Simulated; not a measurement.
# P2TaMg2, r2SCAN: a self-consistent calculation at fixed positions

Program: an electronic-structure code (development build), plane waves with its own PAW datasets. The cell is a known structure type with other elements put in, at an estimated volume. It was generated, and needn't be a real material.

## Input

Lengths are in Å, energies in eV and positions fractional. Keys for the starting density, mixing and convergence are left out.

```yaml
crystal:
  lattice:
    - [0.0, 3.772193, 0.0]
    - [3.772193, 0.0, 0.0]
    - [1.886097, 1.886097, -5.771634]
  atoms:
    - { symbol: P, position: [0.3525, 0.3525, 0.295] }
    - { symbol: P, position: [0.6475, 0.6475, 0.705] }
    - { symbol: Ta, position: [0.0, 0.0, 0.0] }
    - { symbol: Mg, position: [0.75, 0.25, 0.5] }
    - { symbol: Mg, position: [0.25, 0.75, 0.5] }
kpoints:
  mp_grid: { grid: [5, 5, 3], shift: [0.0, 0.0, 0.0] }
magnetization:
  spin_polarized: false
scf:
  occupations: { method: fermi_dirac, width: 0.011 }
  lower_state_search: "off"
hamiltonian:
  pseudopotentials: { kind: paw }
  xc: r2scan
basis:
  ecutwfc: 500
```

## Result

- Free energy: -15311.1809 eV per cell, -3062.2362 eV per atom (its zero depends on the PAW datasets)
- Energy extrapolated to zero smearing: -15311.1797 eV per cell
- Valence electrons: 43
- k-points at the start of the run: 24
- Spin: not polarised

Electrons near each atom are the smooth valence density's integral over a sphere (radii in Å: P 1.39, Ta 1.40, Mg 1.40). The spheres may overlap, only waves up to 11 Å⁻¹ are summed, and the values aren't ionic charges.

| Atom | Electrons |
|---|---|
| P 1 | 4.95 |
| P 2 | 4.95 |
| Ta 3 | 10.64 |
| Mg 4 | 10.09 |
| Mg 5 | 10.09 |

Long-wave Fourier components of the smooth valence density, as its integral over the cell times exp(-iG·r), in electrons:

| h k l | d, Å | Re | Im |
|---|---|---|---|
| 0 0 1 | 5.772 | -9.46 | 0.00 |
| 0 1 0 | 3.586 | 4.74 | 0.00 |
| 0 1 1 | 3.586 | 4.74 | 0.00 |
| 1 0 0 | 3.586 | 4.74 | 0.00 |
| 1 0 1 | 3.586 | 4.74 | 0.00 |
| 0 0 2 | 2.886 | 17.3 | 0.00 |
| 0 1 2 | 2.694 | 8.32 | 0.00 |
| 0 1 -1 | 2.694 | 8.32 | 0.00 |
| 1 0 2 | 2.694 | 8.32 | 0.00 |
| 1 0 -1 | 2.694 | 8.32 | 0.00 |
| 1 1 1 | 2.667 | -5.10 | 0.00 |
| 1 -1 0 | 2.667 | -5.10 | 0.00 |
| 1 1 0 | 2.421 | 16.9 | 0.00 |
| 1 1 2 | 2.421 | 16.9 | 0.00 |

This state isn't known to be the ground state.
